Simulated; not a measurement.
# O2Na5CuPd, r2SCAN: a self-consistent calculation at fixed positions

Program: an electronic-structure code (development build), plane waves with its own PAW datasets. The cell is a known structure type with other elements put in, at an estimated volume. It was generated, and needn't be a real material.

## Input

Lengths are in Å, energies in eV and positions fractional. Keys for the starting density, mixing and convergence are left out.

```yaml
crystal:
  lattice:
    - [4.509407, 0.0, 0.0]
    - [0.0, 4.509407, 0.0]
    - [0.0, 0.0, 8.118816]
  atoms:
    - { symbol: O, position: [0.0, 0.0, 0.2198] }
    - { symbol: O, position: [0.0, 0.0, 0.7802] }
    - { symbol: Na, position: [0.5, 0.0, 0.2622] }
    - { symbol: Na, position: [0.0, 0.5, 0.2622] }
    - { symbol: Na, position: [0.5, 0.0, 0.7378] }
    - { symbol: Na, position: [0.0, 0.5, 0.7378] }
    - { symbol: Cu, position: [0.0, 0.0, 0.0] }
    - { symbol: Na, position: [0.0, 0.0, 0.5] }
    - { symbol: Pd, position: [0.5, 0.5, 0.5] }
kpoints:
  mp_grid: { grid: [4, 4, 3], shift: [0.0, 0.0, 0.5] }
magnetization:
  spin_polarized: false
scf:
  occupations: { method: fermi_dirac }
  lower_state_search: "off"
hamiltonian:
  pseudopotentials: { kind: paw }
  xc: r2scan
basis:
  ecutwfc: 500
```

## Result

- Free energy: -22199.2006 eV per cell, -2466.5778 eV per atom (its zero depends on the PAW datasets)
- Energy extrapolated to zero smearing: -22199.1985 eV per cell
- Valence electrons: 94
- k-points at the start of the run: 12
- Spin: not polarised

Electrons near each atom are the smooth valence density's integral over a sphere (radii in Å: O 0.95, Na 1.40, Cu 1.40, Pd 1.40). The spheres may overlap, only waves up to 11 Å⁻¹ are summed, and the values aren't ionic charges.

| Atom | Electrons |
|---|---|
| O 1 | 5.71 |
| O 2 | 5.71 |
| Na 3 | 8.46 |
| Na 4 | 8.46 |
| Na 5 | 8.46 |
| Na 6 | 8.46 |
| Cu 7 | 19.30 |
| Na 8 | 8.43 |
| Pd 9 | 17.29 |

Long-wave Fourier components of the smooth valence density, as its integral over the cell times exp(-iG·r), in electrons:

| h k l | d, Å | Re | Im |
|---|---|---|---|
| 0 0 1 | 8.119 | -7.71 | 0.00 |
| 0 1 0 | 4.509 | 20.4 | 0.00 |
| 1 0 0 | 4.509 | 20.4 | 0.00 |
| 0 0 2 | 4.059 | -1.35 | 0.00 |
| 0 1 1 | 3.942 | 24.8 | 0.00 |
| 0 1 -1 | 3.942 | 24.8 | 0.00 |
| 1 0 1 | 3.942 | 24.8 | 0.00 |
| 1 0 -1 | 3.942 | 24.8 | 0.00 |
| 1 1 0 | 3.189 | 16.2 | 0.00 |
| 1 -1 0 | 3.189 | 16.2 | 0.00 |
| 0 1 2 | 3.017 | 0.79 | 0.00 |
| 0 1 -2 | 3.017 | 0.79 | 0.00 |
| 1 0 2 | 3.017 | 0.79 | 0.00 |
| 1 0 -2 | 3.017 | 0.79 | 0.00 |

This state isn't known to be the ground state.
